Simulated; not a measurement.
# BiO4K8, a composed functional: a self-consistent calculation at fixed positions

Program: an electronic-structure code (development build), plane waves with its own PAW datasets. The system is an isolated atom, molecule or cluster in a periodic box.

## Input

Lengths are in Å, energies in eV and positions fractional. Keys for the starting density, mixing and convergence are left out.

```yaml
crystal:
  lattice:
    - [15.077418, 0.0, 0.0]
    - [0.0, 15.435764, 0.0]
    - [0.0, 0.0, 16.894808]
  atoms:
    - { symbol: Bi, position: [0.498844128, 0.519086186, 0.598867148] }
    - { symbol: O, position: [0.462116123, 0.516198597, 0.708383488] }
    - { symbol: O, position: [0.470016644, 0.431552793, 0.532038742] }
    - { symbol: O, position: [0.630381174, 0.495304949, 0.615526107] }
    - { symbol: O, position: [0.525803549, 0.647373482, 0.578184979] }
    - { symbol: K, position: [0.476923239, 0.313167706, 0.433816272] }
    - { symbol: K, position: [0.590423152, 0.310008978, 0.585812043] }
    - { symbol: K, position: [0.429547995, 0.348499734, 0.716763555] }
    - { symbol: K, position: [0.31737699, 0.352088932, 0.549575617] }
    - { symbol: K, position: [0.40716195, 0.524681896, 0.411441018] }
    - { symbol: K, position: [0.68262301, 0.474423337, 0.468122458] }
    - { symbol: K, position: [0.610473503, 0.684761401, 0.446597826] }
    - { symbol: K, position: [0.498849168, 0.689991022, 0.283236445] }
kpoints:
  mp_grid: { grid: [1, 1, 1], shift: [0.0, 0.0, 0.0] }
magnetization:
  spin_polarized: true
scf:
  occupations: { method: gaussian, width: 0.0113 }
hamiltonian:
  pseudopotentials: { kind: paw }
  xc: { exchange: { slater: 0.26, rpw86: 0.74 }, correlation: lyp }
basis:
  ecutwfc: 420
```

## Result

- Free energy: -26887.7855 eV per cell, -2068.2912 eV per atom (its zero depends on the PAW datasets)
- Energy extrapolated to zero smearing: -26887.7855 eV per cell
- Valence electrons: 111
- k-points at the start of the run: 1
- Spin: collinear
- Total spin moment of the cell: about -1.0 μB

Electrons near each atom are the smooth valence density's integral over a sphere (radii in Å: Bi 1.40, O 0.95, K 1.40). The spheres may overlap, only waves up to 11 Å⁻¹ are summed, and the values aren't ionic charges. The spin moments are the program's own, from other spheres that don't overlap.

| Atom | Electrons | Spin moment, μB |
|---|---|---|
| Bi 1 | 13.65 | 0.00 |
| O 2 | 5.58 | 0.00 |
| O 3 | 5.80 | -0.01 |
| O 4 | 5.55 | -0.02 |
| O 5 | 5.49 | -0.01 |
| K 6 | 7.86 | -0.01 |
| K 7 | 7.84 | -0.01 |
| K 8 | 7.83 | 0.00 |
| K 9 | 7.84 | -0.01 |
| K 10 | 7.83 | -0.01 |
| K 11 | 7.83 | -0.02 |
| K 12 | 7.83 | 0.00 |
| K 13 | 7.81 | -0.01 |

Long-wave Fourier components of the smooth valence density, as its integral over the cell times exp(-iG·r), in electrons:

| h k l | d, Å | Re | Im |
|---|---|---|---|
| 0 0 1 | 16.895 | -80.7 | 17.1 |
| 0 1 0 | 15.436 | -76.3 | -9.27 |
| 1 0 0 | 15.077 | -89.8 | 3.24 |
| 0 1 1 | 11.396 | 73.2 | -7.48 |
| 0 1 -1 | 11.396 | 39.8 | 27.2 |
| 1 0 1 | 11.249 | 65.1 | -20.7 |
| 1 0 -1 | 11.249 | 61.0 | 8.86 |
| 1 1 0 | 10.786 | 51.5 | 1.91 |
| 1 -1 0 | 10.786 | 71.0 | -6.47 |
| 1 1 1 | 9.091 | -50.1 | 13.0 |
| 1 1 -1 | 9.091 | -22.6 | -15.9 |
| 1 -1 1 | 9.091 | -38.3 | 27.0 |
| 1 -1 -1 | 9.091 | -64.2 | -7.56 |
| 0 0 2 | 8.447 | 26.8 | -19.6 |

This state isn't known to be the ground state.
